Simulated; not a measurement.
# Fe4Mg8, a composed functional: a self-consistent calculation at fixed positions

Program: an electronic-structure code (development build), plane waves with its own PAW datasets. The cell is a known structure type with other elements put in, at an estimated volume. It was generated, and needn't be a real material.

## Input

Lengths are in Å, energies in eV and positions fractional. Keys for the starting density, mixing and convergence are left out.

```yaml
crystal:
  lattice:
    - [2.878848, 4.986308, 0.0]
    - [-2.878848, 4.986308, 0.0]
    - [0.0, 0.0, 9.152025]
  atoms:
    - { symbol: Fe, position: [0.3333, 0.3334, 0.0572] }
    - { symbol: Fe, position: [0.6666, 0.6667, 0.5572] }
    - { symbol: Fe, position: [0.3333, 0.3334, 0.4428] }
    - { symbol: Fe, position: [0.6667, 0.6667, 0.9428] }
    - { symbol: Mg, position: [0.0, 0.0, 0.0] }
    - { symbol: Mg, position: [0.0, 0.0, 0.5] }
    - { symbol: Mg, position: [0.8376, 0.8376, 0.25] }
    - { symbol: Mg, position: [0.1624, 0.6752, 0.75] }
    - { symbol: Mg, position: [0.3248, 0.8376, 0.25] }
    - { symbol: Mg, position: [0.1624, 0.1624, 0.75] }
    - { symbol: Mg, position: [0.8376, 0.3248, 0.25] }
    - { symbol: Mg, position: [0.6752, 0.1624, 0.75] }
kpoints:
  mp_grid: { grid: [4, 4, 2], shift: [0.0, 0.0, 0.0] }
magnetization:
  spin_polarized: false
scf:
  occupations: { method: fermi_dirac }
  lower_state_search: "off"
hamiltonian:
  pseudopotentials: { kind: paw }
  xc:
    exchange: { pbe: { weight: 1.0, kappa: 1.02, mu: 0.2321 } }
    correlation: { pbe: { weight: 1.0, beta: 0.0627 } }
basis:
  ecutwfc: 420
```

## Result

- Free energy: -33355.9554 eV per cell, -2779.6630 eV per atom (its zero depends on the PAW datasets)
- Energy extrapolated to zero smearing: -33355.4405 eV per cell
- Valence electrons: 144
- k-points at the start of the run: 14
- Spin: not polarised

Electrons near each atom are the smooth valence density's integral over a sphere (radii in Å: Fe 1.40, Mg 1.40). The spheres may overlap, only waves up to 11 Å⁻¹ are summed, and the values aren't ionic charges.

| Atom | Electrons |
|---|---|
| Fe 1 | 14.92 |
| Fe 2 | 14.92 |
| Fe 3 | 14.92 |
| Fe 4 | 14.92 |
| Mg 5 | 8.96 |
| Mg 6 | 8.96 |
| Mg 7 | 8.94 |
| Mg 8 | 8.94 |
| Mg 9 | 8.94 |
| Mg 10 | 8.94 |
| Mg 11 | 8.94 |
| Mg 12 | 8.94 |

Long-wave Fourier components of the smooth valence density, as its integral over the cell times exp(-iG·r), in electrons:

| h k l | d, Å | Re | Im |
|---|---|---|---|
| 0 1 0 | 4.986 | -0.83 | 0.01 |
| 1 1 0 | 4.986 | -0.82 | 0.00 |
| 1 0 0 | 4.986 | -0.82 | 0.00 |
| 0 0 2 | 4.576 | 7.94 | 0.00 |
| 0 1 1 | 4.379 | -3.11 | 0.01 |
| 0 1 -1 | 4.379 | 3.11 | -0.01 |
| 1 1 1 | 4.379 | 3.11 | 0.00 |
| 1 1 -1 | 4.379 | -3.12 | 0.01 |
| 1 0 1 | 4.379 | -3.11 | 0.00 |
| 1 0 -1 | 4.379 | 3.12 | 0.01 |
| 0 1 2 | 3.372 | -12.3 | 0.01 |
| 0 1 -2 | 3.372 | -12.3 | 0.01 |
| 1 0 2 | 3.372 | -12.3 | 0.00 |
| 1 0 -2 | 3.372 | -12.3 | -0.01 |

This state isn't known to be the ground state.
